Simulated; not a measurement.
# Sm2Si4Ru4, a composed functional: a self-consistent calculation at fixed positions

Program: an electronic-structure code (development build), plane waves with its own PAW datasets. The cell is a slab in vacuum. It was generated, and needn't be a real material.

## Input

Lengths are in Å, energies in eV and positions fractional. Keys for the starting density, mixing and convergence are left out.

```yaml
crystal:
  lattice:
    - [5.720844, 0.0, 0.0]
    - [1.53075, -3.930031, 0.0]
    - [0.0, 0.0, 23.95083425]
  atoms:
    - { symbol: Sm, position: [0.283691, 0.817996, 0.47716105] }
    - { symbol: Sm, position: [0.606692, 0.679031, 0.64510631] }
    - { symbol: Si, position: [0.332519, 0.373009, 0.36858277] }
    - { symbol: Si, position: [0.664122, 0.161093, 0.53829844] }
    - { symbol: Si, position: [0.90777, 0.561399, 0.41477619] }
    - { symbol: Si, position: [0.219084, 0.394823, 0.58351536] }
    - { symbol: Ru, position: [0.696756, 0.156025, 0.44020879] }
    - { symbol: Ru, position: [0.017438, 0.016297, 0.60442075] }
    - { symbol: Ru, position: [0.539563, 0.737198, 0.35489369] }
    - { symbol: Ru, position: [0.84975, 0.576183, 0.51997474] }
kpoints:
  mp_grid: { grid: [4, 5, 1], shift: [0.5, 0.0, 0.0] }
magnetization:
  spin_polarized: false
scf:
  occupations: { method: fermi_dirac }
  lower_state_search: "off"
hamiltonian:
  pseudopotentials: { kind: paw }
  xc: { exchange: { b88: 0.89, rpw86: 0.11 }, correlation: pbesol }
efield:
  axis: 3
  dipole_correction: true
basis:
  ecutwfc: 420
```

## Result

- Free energy: -42762.0820 eV per cell, -4276.2082 eV per atom (its zero depends on the PAW datasets)
- Energy extrapolated to zero smearing: -42761.2985 eV per cell
- Valence electrons: 112
- k-points at the start of the run: 10
- Spin: not polarised

Electrons near each atom are the smooth valence density's integral over a sphere (radii in Å: Sm 1.40, Si 1.40, Ru 1.40). The spheres may overlap, only waves up to 11 Å⁻¹ are summed, and the values aren't ionic charges.

| Atom | Electrons |
|---|---|
| Sm 1 | 13.67 |
| Sm 2 | 13.65 |
| Si 3 | 3.47 |
| Si 4 | 3.87 |
| Si 5 | 3.60 |
| Si 6 | 3.55 |
| Ru 7 | 15.26 |
| Ru 8 | 15.18 |
| Ru 9 | 15.09 |
| Ru 10 | 15.33 |

Long-wave Fourier components of the smooth valence density, as its integral over the cell times exp(-iG·r), in electrons:

| h k l | d, Å | Re | Im |
|---|---|---|---|
| 0 0 1 | 23.951 | -91.4 | 1.52 |
| 0 0 2 | 11.975 | 43.9 | -1.74 |
| 0 0 3 | 7.984 | -0.44 | -0.16 |
| 0 0 4 | 5.988 | -16.1 | 4.19 |
| 1 0 0 | 5.331 | -8.47 | 19.7 |
| 1 0 1 | 5.203 | 0.89 | -2.18 |
| 1 0 -1 | 5.203 | 3.37 | -29.2 |
| 1 0 2 | 4.870 | 10.9 | -14.0 |
| 1 0 -2 | 4.870 | 10.5 | 27.0 |
| 0 0 5 | 4.790 | 6.06 | -9.27 |
| 1 0 3 | 4.433 | -14.5 | 20.2 |
| 1 0 -3 | 4.433 | -20.1 | -17.1 |
| 0 0 6 | 3.992 | 12.3 | 13.2 |
| 1 0 4 | 3.982 | 5.96 | -14.9 |

This state isn't known to be the ground state.
